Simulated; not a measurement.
# CsF6Nb, PBEsol +U: a self-consistent calculation at fixed positions

Program: an electronic-structure code (development build), plane waves with its own PAW datasets. The cell is a crystal's, with a point defect. It was generated, and needn't be a real material.

## Input

Lengths are in Å, energies in eV and positions fractional. Keys for the starting density, mixing and convergence are left out.

```yaml
crystal:
  lattice:
    - [3.884139, 2.296643, 2.652844]
    - [-3.857123, 2.206585, 2.688954]
    - [-0.064485, -4.472794, 2.645499]
  atoms:
    - { symbol: Cs, position: [0.979093, 0.960472, 0.023218] }
    - { symbol: F, position: [0.187821, 0.546262, 0.311727] }
    - { symbol: F, position: [0.312004, 0.223113, 0.545292] }
    - { symbol: F, position: [0.585861, 0.322975, 0.209244] }
    - { symbol: Nb, position: [0.808555, 0.409122, 0.690309] }
    - { symbol: F, position: [0.70005, 0.78066, 0.411016] }
    - { symbol: F, position: [0.408187, 0.68337, 0.77226] }
    - { symbol: F, position: [0.530873, 0.491957, 0.489423] }
kpoints:
  mp_grid: { grid: [4, 4, 4], shift: [0.5, 0.0, 0.5] }
magnetization:
  spin_polarized: true
scf:
  occupations: { method: fermi_dirac }
hamiltonian:
  pseudopotentials: { kind: paw }
  xc: pbesol
  hubbard:
    projectors: all-electron-ortho-atomic
    sites: [{ species: Nb, l: d, u: 2.13, j: 0.93 }]
    double_counting: amf
total_charge: -2
basis:
  ecutwfc: 420
```

## Result

- Free energy: -14862.5086 eV per cell, -1857.8136 eV per atom (its zero depends on the PAW datasets)
- Energy extrapolated to zero smearing: -14862.5037 eV per cell
- Valence electrons: 66
- k-points at the start of the run: 32
- Spin: collinear
- Total spin moment of the cell: about 0.0 μB

Electrons near each atom are the smooth valence density's integral over a sphere (radii in Å: Cs 1.40, F 0.96, Nb 1.40). The spheres may overlap, only waves up to 11 Å⁻¹ are summed, and the values aren't ionic charges. The spin moments are the program's own, from other spheres that don't overlap.

| Atom | Electrons | Spin moment, μB |
|---|---|---|
| Cs 1 | 6.78 | 0.01 |
| F 2 | 6.65 | 0.00 |
| F 3 | 6.67 | -0.01 |
| F 4 | 6.69 | -0.01 |
| Nb 5 | 11.57 | 0.01 |
| F 6 | 6.70 | 0.01 |
| F 7 | 6.66 | -0.01 |
| F 8 | 6.83 | -0.02 |

Eigenvalues of the Hubbard occupation matrices (spin up; spin down):

- Nb 5 4d: 0.06 0.28 0.30 0.32 0.97; 0.06 0.28 0.29 0.30 0.97

Long-wave Fourier components of the smooth valence density, as its integral over the cell times exp(-iG·r), in electrons:

| h k l | d, Å | Re | Im |
|---|---|---|---|
| 1 0 0 | 5.156 | -10.0 | 5.14 |
| 0 1 0 | 5.137 | -18.4 | -2.13 |
| 0 0 1 | 5.124 | -15.9 | 0.35 |
| 1 0 -1 | 3.918 | 11.3 | -1.10 |
| 1 -1 0 | 3.870 | 8.48 | -2.51 |
| 0 1 -1 | 3.840 | 11.8 | 3.92 |
| 0 1 1 | 3.447 | 10.5 | 1.08 |
| 1 1 0 | 3.445 | 8.35 | -0.52 |
| 1 0 1 | 3.404 | 7.92 | 0.11 |
| 1 -1 -1 | 3.124 | -6.83 | 5.16 |
| 1 1 -1 | 3.107 | -7.78 | -0.57 |
| 1 -1 1 | 3.053 | -8.40 | -3.51 |
| 1 1 1 | 2.662 | 22.9 | 4.05 |
| 2 0 0 | 2.578 | -4.79 | -0.18 |

This state isn't known to be the ground state.
